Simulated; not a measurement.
# B2Br5, PBE: a self-consistent calculation at fixed positions

Program: an electronic-structure code (development build), plane waves with its own PAW datasets. The cell is a crystal's, with a point defect. It was generated, and needn't be a real material.

## Input

Lengths are in Å, energies in eV and positions fractional. Keys for the starting density, mixing and convergence are left out.

```yaml
crystal:
  lattice:
    - [6.353688, -0.158839, 0.00784]
    - [-3.314403, 5.595353, -0.0099]
    - [0.008347, -0.007352, 6.817425]
  atoms:
    - { symbol: B, position: [0.320925, 0.65929, 0.224827] }
    - { symbol: B, position: [0.673113, 0.342743, 0.735437] }
    - { symbol: Br, position: [0.058972, 0.358123, 0.270784] }
    - { symbol: Br, position: [0.666156, 0.03984, 0.75662] }
    - { symbol: Br, position: [0.983653, 0.642936, 0.74742] }
    - { symbol: Br, position: [0.30914, 0.949948, 0.232942] }
    - { symbol: Br, position: [0.382656, 0.349311, 0.761478] }
kpoints:
  mp_grid: { grid: [4, 3, 3], shift: [0.0, 0.5, 0.0] }
magnetization:
  spin_polarized: true
scf:
  occupations: { method: fermi_dirac }
hamiltonian:
  pseudopotentials: { kind: paw }
  xc: pbe
total_charge: 1
basis:
  ecutwfc: 420
```

## Result

- Free energy: -14229.6225 eV per cell, -2032.8032 eV per atom (its zero depends on the PAW datasets)
- Energy extrapolated to zero smearing: -14229.5873 eV per cell
- Valence electrons: 40
- k-points at the start of the run: 19
- Spin: collinear, with every site's spin moment under 0.01 μB

Electrons near each atom are the smooth valence density's integral over a sphere (radii in Å: B 1.15, Br 1.40). The spheres may overlap, only waves up to 11 Å⁻¹ are summed, and the values aren't ionic charges.

| Atom | Electrons |
|---|---|
| B 1 | 2.70 |
| B 2 | 3.05 |
| Br 3 | 6.12 |
| Br 4 | 6.11 |
| Br 5 | 6.15 |
| Br 6 | 6.01 |
| Br 7 | 6.17 |

Long-wave Fourier components of the smooth valence density, as its integral over the cell times exp(-iG·r), in electrons:

| h k l | d, Å | Re | Im |
|---|---|---|---|
| 0 0 1 | 6.817 | 0.59 | 6.37 |
| 1 -1 0 | 5.623 | -8.72 | -1.10 |
| 0 1 0 | 5.511 | -1.96 | -3.92 |
| 1 0 0 | 5.386 | -0.21 | -5.15 |
| 1 -1 1 | 4.345 | 5.41 | 2.64 |
| 1 -1 -1 | 4.331 | -5.38 | -3.51 |
| 0 1 -1 | 4.290 | -1.51 | 3.03 |
| 0 1 1 | 4.281 | 3.10 | -1.98 |
| 1 0 1 | 4.228 | -11.3 | -4.31 |
| 1 0 -1 | 4.224 | 9.07 | 3.04 |
| 0 0 2 | 3.409 | -19.6 | 0.09 |
| 1 -2 0 | 3.251 | -7.01 | 3.53 |
| 2 -1 0 | 3.174 | -3.47 | -1.28 |
| 1 1 0 | 3.113 | -3.67 | 3.86 |

This state isn't known to be the ground state.
